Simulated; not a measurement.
# Ba6Sn2O2, RPBE: a self-consistent calculation at fixed positions

Program: an electronic-structure code (development build), plane waves with its own PAW datasets. The cell is strained, with displaced atoms. It was generated, and needn't be a real material.

## Input

Lengths are in Å, energies in eV and positions fractional. Keys for the starting density, mixing and convergence are left out.

```yaml
crystal:
  lattice:
    - [0.002878, 7.66459, 0.002403]
    - [7.632581, 0.002878, 0.013838]
    - [3.807944, 3.832035, -5.393182]
  atoms:
    - { symbol: Ba, position: [0.217038, 0.191404, 0.550612] }
    - { symbol: Ba, position: [0.768559, 0.754227, 0.478569] }
    - { symbol: Ba, position: [0.262597, 0.28654, 0.954508] }
    - { symbol: Ba, position: [0.243289, 0.733301, 0.055733] }
    - { symbol: Ba, position: [0.765709, 0.737948, 0.981118] }
    - { symbol: Ba, position: [0.749816, 0.300059, 0.983852] }
    - { symbol: Sn, position: [0.253203, 0.713633, 0.517168] }
    - { symbol: Sn, position: [0.728814, 0.261616, 0.506189] }
    - { symbol: O, position: [2.4e-05, 0.002562, 0.00147] }
    - { symbol: O, position: [0.472295, 0.482663, 0.03378] }
kpoints:
  mp_grid: { grid: [3, 3, 4], shift: [0.5, 0.0, 0.0] }
magnetization:
  spin_polarized: false
scf:
  occupations: { method: fermi_dirac }
  lower_state_search: "off"
hamiltonian:
  pseudopotentials: { kind: paw }
  xc: rpbe
basis:
  ecutwfc: 420
```

## Result

- Free energy: -48966.9722 eV per cell, -4896.6972 eV per atom (its zero depends on the PAW datasets)
- Energy extrapolated to zero smearing: -48966.9575 eV per cell
- Valence electrons: 100
- k-points at the start of the run: 19
- Spin: not polarised

Electrons near each atom are the smooth valence density's integral over a sphere (radii in Å: Ba 1.40, Sn 1.40, O 0.95). The spheres may overlap, only waves up to 11 Å⁻¹ are summed, and the values aren't ionic charges.

| Atom | Electrons |
|---|---|
| Ba 1 | 7.45 |
| Ba 2 | 7.42 |
| Ba 3 | 7.43 |
| Ba 4 | 7.43 |
| Ba 5 | 7.42 |
| Ba 6 | 7.44 |
| Sn 7 | 12.26 |
| Sn 8 | 12.22 |
| O 9 | 5.63 |
| O 10 | 5.63 |

Long-wave Fourier components of the smooth valence density, as the integral over the cell of the density times exp(-iG·r), in electrons:

| h k l | d, Å | Re | Im |
|---|---|---|---|
| 1 0 0 | 6.253 | 1.07 | -1.05 |
| 1 0 1 | 6.249 | 2.06 | 0.55 |
| 0 1 0 | 6.244 | -6.15 | -0.06 |
| 0 1 1 | 6.223 | 2.53 | 0.32 |
| 1 1 1 | 5.410 | 0.87 | -2.81 |
| 1 -1 0 | 5.406 | 1.95 | -2.63 |
| 0 0 1 | 5.401 | 0.90 | 2.78 |
| 2 0 1 | 3.832 | 20.1 | 1.95 |
| 1 1 0 | 3.828 | 20.6 | 2.85 |
| 1 -1 1 | 3.825 | 20.3 | 1.26 |
| 1 -1 -1 | 3.817 | 19.9 | -1.60 |
| 1 1 2 | 3.817 | 19.7 | -6.88 |
| 0 2 1 | 3.816 | 20.0 | 6.45 |
| 2 1 1 | 3.268 | 3.62 | -0.90 |

This state isn't known to be the ground state.
